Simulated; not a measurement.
# Ba3In2O6, PBE: a self-consistent calculation at fixed positions

Program: an electronic-structure code (development build), plane waves with its own PAW datasets. The cell is disordered. It was generated, and needn't be a real material.

## Input

Lengths are in Å, energies in eV and positions fractional. Keys for the starting density, mixing and convergence are left out.

```yaml
crystal:
  lattice:
    - [6.208862, -0.980837, -0.395478]
    - [-1.284803, 6.40824, 0.057319]
    - [-0.37281, -0.101318, 5.586955]
  atoms:
    - { symbol: Ba, position: [0.776956, 0.002935, 0.295145] }
    - { symbol: In, position: [0.753504, 0.752682, 0.790112] }
    - { symbol: In, position: [0.394419, 0.888017, 0.83168] }
    - { symbol: O, position: [0.109066, 0.868166, 0.53026] }
    - { symbol: O, position: [0.487336, 0.632817, 0.058326] }
    - { symbol: Ba, position: [0.280812, 0.318399, 0.706453] }
    - { symbol: Ba, position: [0.060497, 0.570689, 0.168095] }
    - { symbol: O, position: [0.063456, 0.616146, 0.682393] }
    - { symbol: O, position: [0.437707, 0.711229, 0.503641] }
    - { symbol: O, position: [0.105058, 0.963678, 0.972767] }
    - { symbol: O, position: [0.728192, 0.57207, 0.436614] }
kpoints:
  mp_grid: { grid: [3, 3, 3], shift: [0.0, 0.5, 0.5] }
magnetization:
  spin_polarized: false
scf:
  occupations: { method: fermi_dirac }
  lower_state_search: "off"
hamiltonian:
  pseudopotentials: { kind: paw }
  xc: pbe
basis:
  ecutwfc: 420
```

## Result

- Free energy: -32444.9205 eV per cell, -2949.5382 eV per atom (its zero depends on the PAW datasets)
- Energy extrapolated to zero smearing: -32444.8196 eV per cell
- Valence electrons: 92
- k-points at the start of the run: 14
- Spin: not polarised

Electrons near each atom are the smooth valence density's integral over a sphere (radii in Å: Ba 1.40, In 1.40, O 0.95). The spheres may overlap, only waves up to 11 Å⁻¹ are summed, and the values aren't ionic charges.

| Atom | Electrons |
|---|---|
| Ba 1 | 7.42 |
| In 2 | 11.49 |
| In 3 | 11.65 |
| O 4 | 5.49 |
| O 5 | 5.54 |
| Ba 6 | 7.41 |
| Ba 7 | 7.43 |
| O 8 | 5.49 |
| O 9 | 5.56 |
| O 10 | 5.55 |
| O 11 | 5.43 |

Long-wave Fourier components of the smooth valence density, as its integral over the cell times exp(-iG·r), in electrons:

| h k l | d, Å | Re | Im |
|---|---|---|---|
| 0 1 0 | 6.124 | 1.13 | 36.3 |
| 1 0 0 | 5.855 | 0.29 | -4.68 |
| 0 0 1 | 5.551 | -0.28 | 16.7 |
| 1 -1 0 | 5.245 | 5.11 | 1.69 |
| 1 0 -1 | 4.324 | -12.0 | 1.03 |
| 0 1 -1 | 4.203 | 15.5 | -4.27 |
| 0 1 1 | 4.029 | -3.47 | 4.56 |
| 1 -1 -1 | 3.979 | -6.25 | -0.58 |
| 1 0 1 | 3.786 | 6.28 | -7.71 |
| 1 -1 1 | 3.665 | 5.36 | 5.41 |
| 1 1 0 | 3.644 | -4.08 | -6.63 |
| 1 -2 0 | 3.213 | -1.42 | -0.12 |
| 1 1 -1 | 3.209 | -5.25 | 8.27 |
| 2 -1 0 | 3.095 | -4.01 | -2.12 |

This state isn't known to be the ground state.
